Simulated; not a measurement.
# Ti4Lu2, r2SCAN with spin-orbit coupling: a self-consistent calculation at fixed positions

Program: an electronic-structure code (development build), plane waves with its own PAW datasets. The cell is a known structure type with other elements put in, at an estimated volume. It was generated, and needn't be a real material.

## Input

Lengths are in Å, energies in eV and positions fractional. Keys for the starting density, mixing and convergence are left out.

```yaml
crystal:
  lattice:
    - [0.0, 3.80788, 3.80788]
    - [3.80788, 0.0, 3.80788]
    - [3.80788, 3.80788, 0.0]
  atoms:
    - { symbol: Ti, position: [0.625, 0.625, 0.625] }
    - { symbol: Ti, position: [0.125, 0.625, 0.625] }
    - { symbol: Ti, position: [0.625, 0.625, 0.125] }
    - { symbol: Ti, position: [0.625, 0.125, 0.625] }
    - { symbol: Lu, position: [0.0, 0.0, 0.0] }
    - { symbol: Lu, position: [0.25, 0.25, 0.25] }
kpoints:
  mp_grid: { grid: [4, 4, 4], shift: [0.0, 0.0, 0.0] }
magnetization:
  noncollinear: true
  spin_orbit: true
scf:
  occupations: { method: fermi_dirac }
hamiltonian:
  pseudopotentials: { kind: paw_fr }
  xc: r2scan
basis:
  ecutwfc: 500
```

## Result

- Free energy: -39449.5354 eV per cell, -6574.9226 eV per atom (its zero depends on the PAW datasets)
- Energy extrapolated to zero smearing: -39449.2452 eV per cell
- Valence electrons: 98
- k-points at the start of the run: 8
- Spin: spinor wavefunctions, with every site's spin moment under 0.01 μB

Electrons near each atom are the smooth valence density's integral over a sphere (radii in Å: Ti 1.40, Lu 1.40). The spheres may overlap, only waves up to 11 Å⁻¹ are summed, and the values aren't ionic charges.

| Atom | Electrons |
|---|---|
| Ti 1 | 11.16 |
| Ti 2 | 11.16 |
| Ti 3 | 11.16 |
| Ti 4 | 11.16 |
| Lu 5 | 23.03 |
| Lu 6 | 23.03 |

Long-wave Fourier components of the smooth valence density, as its integral over the cell times exp(-iG·r), in electrons:

| h k l | d, Å | Re | Im |
|---|---|---|---|
| 0 1 0 | 4.397 | 7.37 | -7.37 |
| 1 0 0 | 4.397 | 7.37 | -7.37 |
| 0 0 1 | 4.397 | 7.37 | -7.37 |
| 1 1 1 | 4.397 | 7.37 | 7.37 |
| 0 1 -1 | 2.693 | 32.2 | 0.00 |
| 1 0 -1 | 2.693 | 32.2 | 0.00 |
| 1 -1 0 | 2.693 | 32.2 | 0.00 |
| 1 2 1 | 2.693 | 32.2 | 0.00 |
| 2 1 1 | 2.693 | 32.2 | 0.00 |
| 1 1 2 | 2.693 | 32.2 | 0.00 |
| 0 2 1 | 2.296 | 22.2 | 22.2 |
| 1 1 -1 | 2.296 | 22.2 | -22.2 |
| 1 2 0 | 2.296 | 22.2 | 22.2 |
| 1 -1 1 | 2.296 | 22.2 | -22.2 |

A later search on this cell and these settings reached a lower state, so the state above isn't the ground state.
